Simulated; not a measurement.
# Eu4Si2S8, a composed functional: a self-consistent calculation at fixed positions

Program: an electronic-structure code (development build), plane waves with its own PAW datasets. The cell is a known structure type with other elements put in, then strained and with its atoms displaced. It was generated, and needn't be a real material.

## Input

Lengths are in Å, energies in eV and positions fractional. Keys for the starting density, mixing and convergence are left out.

```yaml
crystal:
  lattice:
    - [6.581174, -0.047502, 0.014931]
    - [-0.048655, 6.495428, 0.003187]
    - [-2.667249, 0.023337, 8.233388]
  atoms:
    - { symbol: Eu, position: [0.257978, 0.26257, 0.409612] }
    - { symbol: Eu, position: [0.732229, 0.738909, 0.546212] }
    - { symbol: Si, position: [0.691373, 0.157503, 0.318438] }
    - { symbol: Si, position: [0.313253, 0.704454, 0.667824] }
    - { symbol: Eu, position: [0.21001, 0.177137, 0.918506] }
    - { symbol: Eu, position: [0.845634, 0.707236, 0.07983] }
    - { symbol: S, position: [0.521075, 0.934917, 0.71834] }
    - { symbol: S, position: [0.504823, 0.425204, 0.268351] }
    - { symbol: S, position: [0.51826, 0.473472, 0.719146] }
    - { symbol: S, position: [0.507032, 0.927905, 0.285901] }
    - { symbol: S, position: [0.965505, 0.192716, 0.163051] }
    - { symbol: S, position: [0.080574, 0.641087, 0.807196] }
    - { symbol: S, position: [0.080587, 0.648368, 0.426863] }
    - { symbol: S, position: [0.901257, 0.118784, 0.563059] }
kpoints:
  mp_grid: { grid: [3, 3, 3], shift: [0.5, 0.0, 0.0] }
magnetization:
  spin_polarized: false
scf:
  occupations: { method: fermi_dirac }
  lower_state_search: "off"
hamiltonian:
  pseudopotentials: { kind: paw }
  xc: { exchange: { slater: 0.26, b88: 0.74 }, correlation: pbe }
basis:
  ecutwfc: 420
```

## Result

- Free energy: -43244.3157 eV per cell, -3088.8797 eV per atom (its zero depends on the PAW datasets)
- Energy extrapolated to zero smearing: -43242.5107 eV per cell
- Valence electrons: 124
- k-points at the start of the run: 14
- Spin: not polarised

Electrons near each atom are the smooth valence density's integral over a sphere (radii in Å: Eu 1.40, Si 1.40, S 1.32). The spheres may overlap, only waves up to 11 Å⁻¹ are summed, and the values aren't ionic charges.

| Atom | Electrons |
|---|---|
| Eu 1 | 14.94 |
| Eu 2 | 14.92 |
| Si 3 | 4.29 |
| Si 4 | 4.39 |
| Eu 5 | 14.66 |
| Eu 6 | 14.66 |
| S 7 | 5.56 |
| S 8 | 5.49 |
| S 9 | 5.53 |
| S 10 | 5.68 |
| S 11 | 5.37 |
| S 12 | 5.35 |
| S 13 | 5.43 |
| S 14 | 5.43 |

Long-wave Fourier components of the smooth valence density, as its integral over the cell times exp(-iG·r), in electrons:

| h k l | d, Å | Re | Im |
|---|---|---|---|
| 0 0 1 | 8.239 | -13.2 | -3.77 |
| 0 1 0 | 6.495 | 0.10 | 2.20 |
| 1 0 0 | 6.265 | 5.04 | -1.34 |
| 1 0 -1 | 5.939 | 7.86 | -1.63 |
| 0 1 1 | 5.103 | -5.99 | -1.75 |
| 0 1 -1 | 5.098 | 10.7 | -4.04 |
| 1 -1 0 | 4.540 | 36.5 | -3.39 |
| 1 1 0 | 4.479 | -37.9 | 0.30 |
| 1 -1 -1 | 4.413 | 1.06 | -10.9 |
| 1 0 1 | 4.383 | 15.6 | -6.09 |
| 1 1 -1 | 4.353 | -5.18 | -10.8 |
| 0 0 2 | 4.120 | 11.3 | 3.29 |
| 1 0 -2 | 4.059 | -19.1 | 7.52 |
| 1 -1 1 | 3.648 | -3.76 | -13.9 |

This state isn't known to be the ground state.
